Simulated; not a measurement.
# H8N4K4, r2SCAN: a self-consistent calculation at fixed positions

Program: an electronic-structure code (development build), plane waves with its own PAW datasets. The cell is a known structure type with other elements put in, then strained and with its atoms displaced. It was generated, and needn't be a real material.

## Input

Lengths are in Å, energies in eV and positions fractional. Keys for the starting density, mixing and convergence are left out.

```yaml
crystal:
  lattice:
    - [0.151354, 6.20871, 0.118775]
    - [5.675777, 0.151354, 0.12244]
    - [2.788622, 3.058828, -5.838647]
  atoms:
    - { symbol: H, position: [0.480604, 0.513728, 0.752931] }
    - { symbol: H, position: [0.490913, 0.245764, 0.243652] }
    - { symbol: H, position: [0.756069, 0.727633, 0.76223] }
    - { symbol: H, position: [0.272251, 0.525364, 0.23373] }
    - { symbol: "N", position: [0.364446, 0.340463, 0.773827] }
    - { symbol: "N", position: [0.654186, 0.134246, 0.228828] }
    - { symbol: "N", position: [0.866742, 0.885481, 0.7764] }
    - { symbol: "N", position: [0.112185, 0.638075, 0.237458] }
    - { symbol: K, position: [0.007725, 0.998873, 0.997685] }
    - { symbol: K, position: [0.751041, 0.25258, 0.502876] }
    - { symbol: K, position: [0.507255, 0.006709, 0.988889] }
    - { symbol: K, position: [0.990006, 0.494317, 0.009599] }
    - { symbol: H, position: [0.298977, 0.419132, 0.627416] }
    - { symbol: H, position: [0.580791, 0.930649, 0.361623] }
    - { symbol: H, position: [0.072404, 0.949638, 0.627386] }
    - { symbol: H, position: [0.043997, 0.710081, 0.37015] }
kpoints:
  mp_grid: { grid: [3, 4, 3], shift: [0.5, 0.0, 0.5] }
magnetization:
  spin_polarized: false
scf:
  occupations: { method: fermi_dirac }
  lower_state_search: "off"
hamiltonian:
  pseudopotentials: { kind: paw }
  xc: r2scan
basis:
  ecutwfc: 500
```

## Result

- Free energy: -7837.3888 eV per cell, -489.8368 eV per atom (its zero depends on the PAW datasets)
- Energy extrapolated to zero smearing: -7837.3888 eV per cell
- Valence electrons: 64
- k-points at the start of the run: 19
- Spin: not polarised

Electrons near each atom are the smooth valence density's integral over a sphere (radii in Å: H 0.66, N 1.02, K 1.40). The spheres may overlap, only waves up to 11 Å⁻¹ are summed, and the values aren't ionic charges.

| Atom | Electrons |
|---|---|
| H 1 | 0.75 |
| H 2 | 0.77 |
| H 3 | 0.70 |
| H 4 | 0.77 |
| N 5 | 4.98 |
| N 6 | 5.05 |
| N 7 | 4.94 |
| N 8 | 5.09 |
| K 9 | 8.11 |
| K 10 | 8.00 |
| K 11 | 8.08 |
| K 12 | 8.06 |
| H 13 | 0.71 |
| H 14 | 0.79 |
| H 15 | 0.69 |
| H 16 | 0.85 |

Long-wave Fourier components of the smooth valence density, as the integral over the cell of the density times exp(-iG·r), in electrons:

| h k l | d, Å | Re | Im |
|---|---|---|---|
| 0 0 1 | 5.952 | 15.4 | 0.17 |
| 1 0 0 | 5.585 | 7.27 | 7.47 |
| 1 0 1 | 5.415 | 6.92 | -7.16 |
| 0 1 0 | 5.200 | 7.07 | -7.37 |
| 0 1 1 | 5.037 | 7.63 | 7.18 |
| 1 1 1 | 4.290 | -11.6 | -0.04 |
| 1 -1 0 | 4.083 | -11.4 | -0.88 |
| 1 1 0 | 3.579 | -0.04 | 18.1 |
| 1 0 -1 | 3.401 | 5.20 | -3.53 |
| 1 1 2 | 3.389 | -0.69 | -18.4 |
| 1 -1 1 | 3.374 | 0.24 | 17.4 |
| 1 -1 -1 | 3.359 | 0.35 | -18.0 |
| 0 1 -1 | 3.315 | 5.28 | 3.39 |
| 1 0 2 | 3.286 | 5.55 | 4.11 |

This state isn't known to be the ground state.
